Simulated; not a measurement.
# Zn2P2Yb, PBE +U: a self-consistent calculation at fixed positions

Program: an electronic-structure code (development build), plane waves with its own PAW datasets. The cell is a slab in vacuum. It was generated, and needn't be a real material.

## Input

Lengths are in Å, energies in eV and positions fractional. Keys for the starting density, mixing and convergence are left out.

```yaml
crystal:
  lattice:
    - [9.958394, 0.0, 0.0]
    - [0.022135, 4.108483, 0.0]
    - [0.0, 0.0, 18.99109373]
  atoms:
    - { symbol: Zn, position: [0.458472, 0.878422, 0.49620212] }
    - { symbol: Zn, position: [0.653189, 0.356822, 0.44757822] }
    - { symbol: P, position: [0.87969, 0.41667, 0.51784067] }
    - { symbol: P, position: [0.498473, 0.341883, 0.55242178] }
    - { symbol: Yb, position: [0.17676, 0.350832, 0.53682452] }
kpoints:
  mp_grid: { grid: [2, 5, 1], shift: [0.5, 0.5, 0.0] }
magnetization:
  spin_polarized: true
scf:
  occupations: { method: gaussian, width: 0.0129 }
hamiltonian:
  pseudopotentials: { kind: paw }
  xc: pbe
  hubbard:
    projectors: all-electron-ortho-atomic
    sites: [{ species: Yb, l: f, u_eff: 7.0 }]
efield:
  axis: 3
  dipole_correction: true
basis:
  ecutwfc: 420
```

## Result

- Free energy: -21940.2281 eV per cell, -4388.0456 eV per atom (its zero depends on the PAW datasets)
- Energy extrapolated to zero smearing: -21940.2281 eV per cell
- Valence electrons: 58
- k-points at the start of the run: 5
- Spin: collinear
- Total spin moment of the cell: about 0.0 μB

Electrons near each atom are the smooth valence density's integral over a sphere (radii in Å: Zn 1.40, P 1.39, Yb 1.40). The spheres may overlap, only waves up to 11 Å⁻¹ are summed, and the values aren't ionic charges. The spin moments are the program's own, from other spheres that don't overlap.

| Atom | Electrons | Spin moment, μB |
|---|---|---|
| Zn 1 | 11.23 | 0.02 |
| Zn 2 | 10.93 | 0.03 |
| P 3 | 3.96 | -0.21 |
| P 4 | 4.37 | 0.04 |
| Yb 5 | 21.98 | 0.01 |

Eigenvalues of the Hubbard occupation matrices (spin up; spin down):

- Yb 5 4f: 1.00 1.00 1.00 1.00 1.00 1.00 1.00; 1.00 1.00 1.00 1.00 1.00 1.00 1.00

Long-wave Fourier components of the smooth valence density, as its integral over the cell times exp(-iG·r), in electrons:

| h k l | d, Å | Re | Im |
|---|---|---|---|
| 0 0 1 | 18.991 | -55.6 | 3.45 |
| 1 0 0 | 9.958 | -8.73 | -10.7 |
| 0 0 2 | 9.495 | 49.0 | -6.44 |
| 1 0 1 | 8.819 | 15.5 | 14.1 |
| 1 0 -1 | 8.819 | 1.14 | 7.13 |
| 1 0 2 | 6.872 | -20.6 | -17.1 |
| 1 0 -2 | 6.872 | 6.21 | -3.74 |
| 0 0 3 | 6.330 | -39.4 | 8.67 |
| 1 0 3 | 5.342 | 23.8 | 19.3 |
| 1 0 -3 | 5.342 | -12.2 | 0.68 |
| 2 0 0 | 4.979 | -3.11 | -16.8 |
| 2 0 1 | 4.816 | 3.12 | 15.1 |
| 2 0 -1 | 4.816 | 2.55 | 16.6 |
| 0 0 4 | 4.748 | 28.7 | -10.1 |

This state isn't known to be the ground state.
